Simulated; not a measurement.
# C2B4Tb2Ni4, r2SCAN: a self-consistent calculation at fixed positions

Program: an electronic-structure code (development build), plane waves with its own PAW datasets. The cell is a slab in vacuum. It was generated, and needn't be a real material.

## Input

Lengths are in Å, energies in eV and positions fractional. Keys for the starting density, mixing and convergence are left out.

```yaml
crystal:
  lattice:
    - [3.544585, 0.0, 0.0]
    - [1.940487, -5.569601, 0.0]
    - [0.0, 0.0, 18.678774]
  atoms:
    - { symbol: C, position: [0.921407, 0.137752, 0.118827] }
    - { symbol: C, position: [0.749595, 0.337605, 0.287266] }
    - { symbol: B, position: [0.04116, 0.863016, 0.134144] }
    - { symbol: B, position: [0.898928, 0.110314, 0.321791] }
    - { symbol: B, position: [0.797786, 0.40315, 0.092522] }
    - { symbol: B, position: [0.677597, 0.610556, 0.263099] }
    - { symbol: Tb, position: [0.480504, 0.027941, 0.030079] }
    - { symbol: Tb, position: [0.332916, 0.259111, 0.196813] }
    - { symbol: Ni, position: [0.594789, 0.716673, 0.151751] }
    - { symbol: Ni, position: [0.522243, 0.906018, 0.330997] }
    - { symbol: Ni, position: [0.227555, 0.548025, 0.066712] }
    - { symbol: Ni, position: [0.132185, 0.805394, 0.242177] }
kpoints:
  mp_grid: { grid: [5, 3, 1], shift: [0.0, 0.5, 0.0] }
magnetization:
  spin_polarized: false
scf:
  occupations: { method: fermi_dirac }
hamiltonian:
  pseudopotentials: { kind: paw }
  xc: r2scan
basis:
  ecutwfc: 500
```

## Result

- Free energy: -44412.3855 eV per cell, -3701.0321 eV per atom (its zero depends on the PAW datasets)
- Energy extrapolated to zero smearing: -44412.2381 eV per cell
- Valence electrons: 130
- k-points at the start of the run: 8
- Spin: not polarised

Electrons near each atom are the smooth valence density's integral over a sphere (radii in Å: C 1.06, B 1.15, Tb 1.40, Ni 1.38). The spheres may overlap, only waves up to 11 Å⁻¹ are summed, and the values aren't ionic charges.

| Atom | Electrons |
|---|---|
| C 1 | 4.21 |
| C 2 | 4.09 |
| B 3 | 3.41 |
| B 4 | 3.22 |
| B 5 | 3.24 |
| B 6 | 3.12 |
| Tb 7 | 16.88 |
| Tb 8 | 17.01 |
| Ni 9 | 18.39 |
| Ni 10 | 17.67 |
| Ni 11 | 17.95 |
| Ni 12 | 18.12 |

Long-wave Fourier components of the smooth valence density, as its integral over the cell times exp(-iG·r), in electrons:

| h k l | d, Å | Re | Im |
|---|---|---|---|
| 0 0 1 | 18.679 | 48.1 | -92.4 |
| 0 0 2 | 9.339 | -24.8 | -38.7 |
| 0 0 3 | 6.226 | 3.99 | -4.51 |
| 0 1 0 | 5.570 | 14.6 | 21.7 |
| 0 1 1 | 5.337 | 12.0 | -8.50 |
| 0 1 -1 | 5.337 | -26.0 | 11.6 |
| 0 1 2 | 4.784 | -3.75 | 7.31 |
| 0 1 -2 | 4.784 | -7.81 | -29.5 |
| 0 0 4 | 4.670 | 5.32 | -20.0 |
| 0 1 3 | 4.151 | 19.8 | 10.5 |
| 0 1 -3 | 4.151 | 21.9 | -8.57 |
| 0 0 5 | 3.736 | -0.17 | -8.73 |
| 0 1 4 | 3.578 | 15.3 | -11.5 |
| 0 1 -4 | 3.578 | 1.10 | 1.23 |

This state isn't known to be the ground state.
